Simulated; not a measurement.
# Cs2Br6Mn2, a composed functional: a self-consistent calculation at fixed positions

Program: an electronic-structure code (development build), plane waves with its own PAW datasets. The cell is a known structure type with other elements put in, at an estimated volume. It was generated, and needn't be a real material.

## Input

Lengths are in Å, energies in eV and positions fractional. Keys for the starting density, mixing and convergence are left out.

```yaml
crystal:
  lattice:
    - [3.774404, 6.537458, 0.0]
    - [-3.774404, 6.537458, 0.0]
    - [0.0, 0.0, 6.619117]
  atoms:
    - { symbol: Cs, position: [0.3333, 0.3334, 0.75] }
    - { symbol: Cs, position: [0.6666, 0.6667, 0.25] }
    - { symbol: Br, position: [0.16, 0.16, 0.25] }
    - { symbol: Br, position: [0.84, 0.32, 0.75] }
    - { symbol: Br, position: [0.68, 0.16, 0.25] }
    - { symbol: Br, position: [0.84, 0.84, 0.75] }
    - { symbol: Br, position: [0.16, 0.68, 0.25] }
    - { symbol: Br, position: [0.32, 0.84, 0.75] }
    - { symbol: Mn, position: [0.0, 0.0, 0.0] }
    - { symbol: Mn, position: [0.0, 0.0, 0.5] }
kpoints:
  mp_grid: { grid: [3, 3, 3], shift: [0.0, 0.0, 0.0] }
magnetization:
  spin_polarized: false
scf:
  occupations: { method: fermi_dirac }
  lower_state_search: "off"
hamiltonian:
  pseudopotentials: { kind: paw }
  xc: { exchange: pbe, correlation: pbe }
basis:
  ecutwfc: 420
```

## Result

- Free energy: -35845.8952 eV per cell, -3584.5895 eV per atom (its zero depends on the PAW datasets)
- Energy extrapolated to zero smearing: -35845.6890 eV per cell
- Valence electrons: 90
- k-points at the start of the run: 8
- Spin: not polarised

Electrons near each atom are the smooth valence density's integral over a sphere (radii in Å: Cs 1.40, Br 1.40, Mn 1.40). The spheres may overlap, only waves up to 11 Å⁻¹ are summed, and the values aren't ionic charges.

| Atom | Electrons |
|---|---|
| Cs 1 | 6.68 |
| Cs 2 | 6.68 |
| Br 3 | 6.06 |
| Br 4 | 6.06 |
| Br 5 | 6.06 |
| Br 6 | 6.06 |
| Br 7 | 6.06 |
| Br 8 | 6.06 |
| Mn 9 | 14.06 |
| Mn 10 | 14.06 |

Long-wave Fourier components of the smooth valence density, as its integral over the cell times exp(-iG·r), in electrons:

| h k l | d, Å | Re | Im |
|---|---|---|---|
| 0 1 0 | 6.537 | 28.0 | 0.00 |
| 1 0 0 | 6.537 | 28.0 | 0.00 |
| 1 1 0 | 6.537 | 28.0 | 0.00 |
| 0 1 1 | 4.651 | 1.78 | 0.00 |
| 0 1 -1 | 4.651 | -1.78 | 0.00 |
| 1 0 1 | 4.651 | 1.78 | 0.00 |
| 1 0 -1 | 4.651 | -1.78 | 0.00 |
| 1 1 1 | 4.651 | -1.78 | 0.00 |
| 1 1 -1 | 4.651 | 1.78 | 0.00 |
| 1 -1 0 | 3.774 | 23.9 | 0.01 |
| 1 2 0 | 3.774 | 23.9 | 0.00 |
| 2 1 0 | 3.774 | 23.9 | 0.00 |
| 0 0 2 | 3.310 | -5.71 | 0.00 |
| 0 2 0 | 3.269 | 8.38 | 0.00 |

This state isn't known to be the ground state.
